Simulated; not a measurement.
# Ge4Gd4Ti4, r2SCAN +U: a self-consistent calculation at fixed positions

Program: an electronic-structure code (development build), plane waves with its own PAW datasets. The cell matches entry 1532304 of the Crystallography Open Database, at 1.022 times its volume per atom.

## Input

Lengths are in Å, energies in eV and positions fractional. Keys for the starting density, mixing and convergence are left out.

```yaml
crystal:
  lattice:
    - [-2.05494605, 2.05494605, 7.78159718]
    - [2.05494605, -2.05494605, 7.78159718]
    - [4.10989211, 4.10989211, -15.56319437]
  atoms:
    - { symbol: Ge, position: [0.122, 0.122, 0.0] }
    - { symbol: Ge, position: [0.122, 0.122, 0.5] }
    - { symbol: Ge, position: [0.878, 0.878, 0.0] }
    - { symbol: Ge, position: [0.878, 0.878, 0.5] }
    - { symbol: Gd, position: [0.327, 0.327, 0.0], spin: 7.0 }
    - { symbol: Gd, position: [0.327, 0.327, 0.5], spin: 7.0 }
    - { symbol: Gd, position: [0.673, 0.673, 0.0], spin: 7.0 }
    - { symbol: Gd, position: [0.673, 0.673, 0.5], spin: 7.0 }
    - { symbol: Ti, position: [0.5, 0.0, 0.25], spin: 1.0 }
    - { symbol: Ti, position: [0.5, 0.0, 0.75], spin: 1.0 }
    - { symbol: Ti, position: [0.0, 0.5, 0.25], spin: 1.0 }
    - { symbol: Ti, position: [0.0, 0.5, 0.75], spin: 1.0 }
kpoints:
  mp_grid: { grid: [5, 5, 3], shift: [0.0, 0.0, 0.0] }
magnetization:
  spin_polarized: true
scf:
  occupations: { method: fermi_dirac, width: 0.1213 }
hamiltonian:
  pseudopotentials: { kind: paw }
  xc: r2scan
  hubbard:
    projectors: all-electron-ortho-atomic
    sites:
      - { species: Gd, l: f, u_eff: 2.67 }
      - { species: Ti, l: d, u_eff: 2.65 }
basis:
  ecutwfc: 500
```

## Result

- Free energy: -64615.1121 eV per cell, -5384.5927 eV per atom (its zero depends on the PAW datasets)
- Energy extrapolated to zero smearing: -64615.0103 eV per cell
- Valence electrons: 176
- k-points at the start of the run: 38 (the crystal's symmetry wasn't imposed)
- Spin: collinear
- Total spin moment of the cell: about 36.5 μB

Electrons near each atom are the smooth valence density's integral over a sphere (radii in Å: Ge 1.40, Gd 1.40, Ti 1.40). The spheres may overlap, only waves up to 11 Å⁻¹ are summed, and the values aren't ionic charges. The spin moments are the program's own, from other spheres that don't overlap.

| Atom | Electrons | Spin moment, μB |
|---|---|---|
| Ge 1 | 13.20 | -0.18 |
| Ge 2 | 13.20 | -0.18 |
| Ge 3 | 13.20 | -0.18 |
| Ge 4 | 13.20 | -0.18 |
| Gd 5 | 15.69 | 7.27 |
| Gd 6 | 15.69 | 7.27 |
| Gd 7 | 15.69 | 7.27 |
| Gd 8 | 15.69 | 7.27 |
| Ti 9 | 10.76 | 1.25 |
| Ti 10 | 10.77 | 1.26 |
| Ti 11 | 10.76 | 1.24 |
| Ti 12 | 10.76 | 1.24 |

Long-wave Fourier components of the smooth valence density, as its integral over the cell times exp(-iG·r), in electrons:

| h k l | d, Å | Re | Im |
|---|---|---|---|
| 1 1 -2 | 7.782 | 8.97 | 0.00 |
| 0 1 -2 | 3.974 | 8.51 | 0.00 |
| 1 0 -2 | 3.974 | 8.54 | 0.00 |
| 0 1 0 | 3.974 | 8.55 | 0.00 |
| 1 0 0 | 3.974 | 8.51 | 0.00 |
| 2 2 -4 | 3.891 | -27.7 | 0.00 |
| 1 2 -4 | 3.221 | 16.4 | 0.00 |
| 2 1 -4 | 3.221 | 16.4 | 0.00 |
| 1 2 -2 | 3.221 | 16.4 | 0.00 |
| 2 1 -2 | 3.221 | 16.4 | 0.00 |
| 0 0 2 | 2.906 | 50.3 | 0.00 |
| 1 -1 0 | 2.906 | 50.4 | 0.00 |
| 1 1 -4 | 2.723 | -46.8 | 0.00 |
| 1 1 0 | 2.723 | -46.7 | 0.00 |

This state isn't known to be the ground state.
